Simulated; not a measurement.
# DyPb3, LDA with spin-orbit coupling: a self-consistent calculation at fixed positions

Program: an electronic-structure code (development build), plane waves with its own PAW datasets. The cell is a known structure type with other elements put in, at an estimated volume. It was generated, and needn't be a real material.

## Input

Lengths are in Å, energies in eV and positions fractional. Keys for the starting density, mixing and convergence are left out.

```yaml
crystal:
  lattice:
    - [4.754609, 0.0, 0.0]
    - [0.0, 4.754609, 0.0]
    - [0.0, 0.0, 4.754609]
  atoms:
    - { symbol: Dy, position: [0.0, 0.0, 0.0], spin: 5, spin_axis: [-0.09169, -0.99522, 0.03373] }
    - { symbol: Pb, position: [0.0, 0.5, 0.5] }
    - { symbol: Pb, position: [0.5, 0.0, 0.5] }
    - { symbol: Pb, position: [0.5, 0.5, 0.0] }
kpoints:
  mp_grid: { grid: [4, 4, 4], shift: [0.5, 0.5, 0.5] }
magnetization:
  noncollinear: true
  spin_orbit: true
scf:
  occupations: { method: fermi_dirac, width: 0.0192 }
hamiltonian:
  pseudopotentials: { kind: paw_fr }
  xc: lda
basis:
  ecutwfc: 420
```

## Result

- Free energy: -45321.5083 eV per cell, -11330.3771 eV per atom (its zero depends on the PAW datasets)
- Energy extrapolated to zero smearing: -45321.5038 eV per cell
- Valence electrons: 62
- k-points at the start of the run: 32
- Spin: spinor wavefunctions
- Total spin moment of the cell: about (-3.0, -3.0, 0.0) μB

Electrons near each atom are the smooth valence density's integral over a sphere (radii in Å: Dy 1.40, Pb 1.40). The spheres may overlap, only waves up to 11 Å⁻¹ are summed, and the values aren't ionic charges. The spin moments are the program's own, under a smooth weight round each atom that overlaps its neighbours', so an atom can show some of a neighbour's spin and they needn't add up to the total.

| Atom | Electrons | Spin moment (x, y, z), μB |
|---|---|---|
| Dy 1 | 17.83 | -3.01, -3.00, 0.00 |
| Pb 2 | 12.15 | 0.01, 0.01, 0.00 |
| Pb 3 | 12.15 | 0.01, 0.01, 0.00 |
| Pb 4 | 12.15 | 0.01, 0.01, 0.00 |

Long-wave Fourier components of the smooth valence density, as its integral over the cell times exp(-iG·r), in electrons:

| h k l | d, Å | Re | Im |
|---|---|---|---|
| 0 0 1 | 4.755 | 5.47 | 0.00 |
| 0 1 0 | 4.755 | 5.47 | 0.00 |
| 1 0 0 | 4.755 | 5.47 | 0.00 |
| 0 1 1 | 3.362 | 5.13 | 0.00 |
| 0 1 -1 | 3.362 | 5.13 | 0.00 |
| 1 0 1 | 3.362 | 5.13 | 0.00 |
| 1 0 -1 | 3.362 | 5.13 | 0.00 |
| 1 1 0 | 3.362 | 5.14 | 0.00 |
| 1 -1 0 | 3.362 | 5.12 | 0.00 |
| 1 1 1 | 2.745 | 32.1 | 0.00 |
| 1 1 -1 | 2.745 | 32.1 | 0.00 |
| 1 -1 1 | 2.745 | 32.1 | 0.00 |
| 1 -1 -1 | 2.745 | 32.1 | 0.00 |
| 0 0 2 | 2.377 | 27.2 | 0.00 |

This state isn't known to be the ground state. An open f shell has many self-consistent states, and a run often ends in a higher one.
